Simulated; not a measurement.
# Cs2Se2Na2Ge3Zn3Li3, PBE: a self-consistent calculation at fixed positions

Program: an electronic-structure code (development build), plane waves with its own PAW datasets. The cell is a stack of two films. It was generated, and needn't be a real material.

## Input

Lengths are in Å, energies in eV and positions fractional. Keys for the starting density, mixing and convergence are left out.

```yaml
crystal:
  lattice:
    - [8.584146, -0.0101, -0.011061]
    - [0.005364, -4.526747, 0.010439]
    - [-0.012204, -0.021689, 9.494922]
  atoms:
    - { symbol: Cs, position: [0.646969, 0.489605, 0.382519] }
    - { symbol: Cs, position: [0.353136, 0.9915, 0.142867] }
    - { symbol: Se, position: [0.209947, 0.49738, 0.384663] }
    - { symbol: Se, position: [0.800539, 0.00097, 0.132995] }
    - { symbol: Na, position: [0.995423, 0.477995, 0.130466] }
    - { symbol: Na, position: [0.013142, 0.997378, 0.377704] }
    - { symbol: Ge, position: [0.30938, 0.33692, 0.892889] }
    - { symbol: Zn, position: [0.599925, 0.327693, 0.893131] }
    - { symbol: Zn, position: [0.00936, 0.370403, 0.885866] }
    - { symbol: Li, position: [0.79576, 0.334994, 0.638811] }
    - { symbol: Zn, position: [0.292557, 0.858155, 0.762209] }
    - { symbol: Li, position: [0.467713, 0.338428, 0.621259] }
    - { symbol: Li, position: [0.144192, 0.356009, 0.645407] }
    - { symbol: Ge, position: [0.6702, 0.848957, 0.760018] }
    - { symbol: Ge, position: [0.931833, 0.821693, 0.774636] }
kpoints:
  mp_grid: { grid: [2, 4, 2], shift: [0.0, 0.5, 0.0] }
magnetization:
  spin_polarized: false
scf:
  occupations: { method: fermi_dirac }
  lower_state_search: "off"
hamiltonian:
  pseudopotentials: { kind: paw }
  xc: pbe
basis:
  ecutwfc: 420
```

## Result

- Free energy: -48711.0014 eV per cell, -3247.4001 eV per atom (its zero depends on the PAW datasets)
- Energy extrapolated to zero smearing: -48710.9430 eV per cell
- Valence electrons: 155
- k-points at the start of the run: 8
- Spin: not polarised

Electrons near each atom are the smooth valence density's integral over a sphere (radii in Å: Cs 1.40, Se 1.40, Na 1.40, Ge 1.40, Zn 1.40, Li 1.40). The spheres may overlap, only waves up to 11 Å⁻¹ are summed, and the values aren't ionic charges.

| Atom | Electrons |
|---|---|
| Cs 1 | 6.70 |
| Cs 2 | 6.74 |
| Se 3 | 15.01 |
| Se 4 | 14.94 |
| Na 5 | 8.42 |
| Na 6 | 8.32 |
| Ge 7 | 13.02 |
| Zn 8 | 11.12 |
| Zn 9 | 11.25 |
| Li 10 | 2.65 |
| Zn 11 | 11.11 |
| Li 12 | 2.55 |
| Li 13 | 2.71 |
| Ge 14 | 13.00 |
| Ge 15 | 13.01 |

Long-wave Fourier components of the smooth valence density, as its integral over the cell times exp(-iG·r), in electrons:

| h k l | d, Å | Re | Im |
|---|---|---|---|
| 0 0 1 | 9.495 | 24.1 | 22.1 |
| 1 0 0 | 8.584 | 16.1 | -1.11 |
| 1 0 -1 | 6.376 | 1.65 | 19.6 |
| 1 0 1 | 6.359 | -2.25 | -0.91 |
| 0 0 2 | 4.747 | -28.5 | 31.4 |
| 0 1 0 | 4.527 | -3.06 | -5.15 |
| 2 0 0 | 4.292 | -13.2 | 1.82 |
| 1 0 -2 | 4.159 | -26.0 | -7.20 |
| 1 0 2 | 4.150 | 18.6 | -8.48 |
| 0 1 1 | 4.093 | -2.26 | -11.2 |
| 0 1 -1 | 4.079 | 12.9 | -16.2 |
| 1 1 0 | 4.008 | -9.26 | 27.1 |
| 1 -1 0 | 4.000 | 8.52 | 16.3 |
| 2 0 -1 | 3.915 | 5.08 | 13.6 |

This state isn't known to be the ground state.
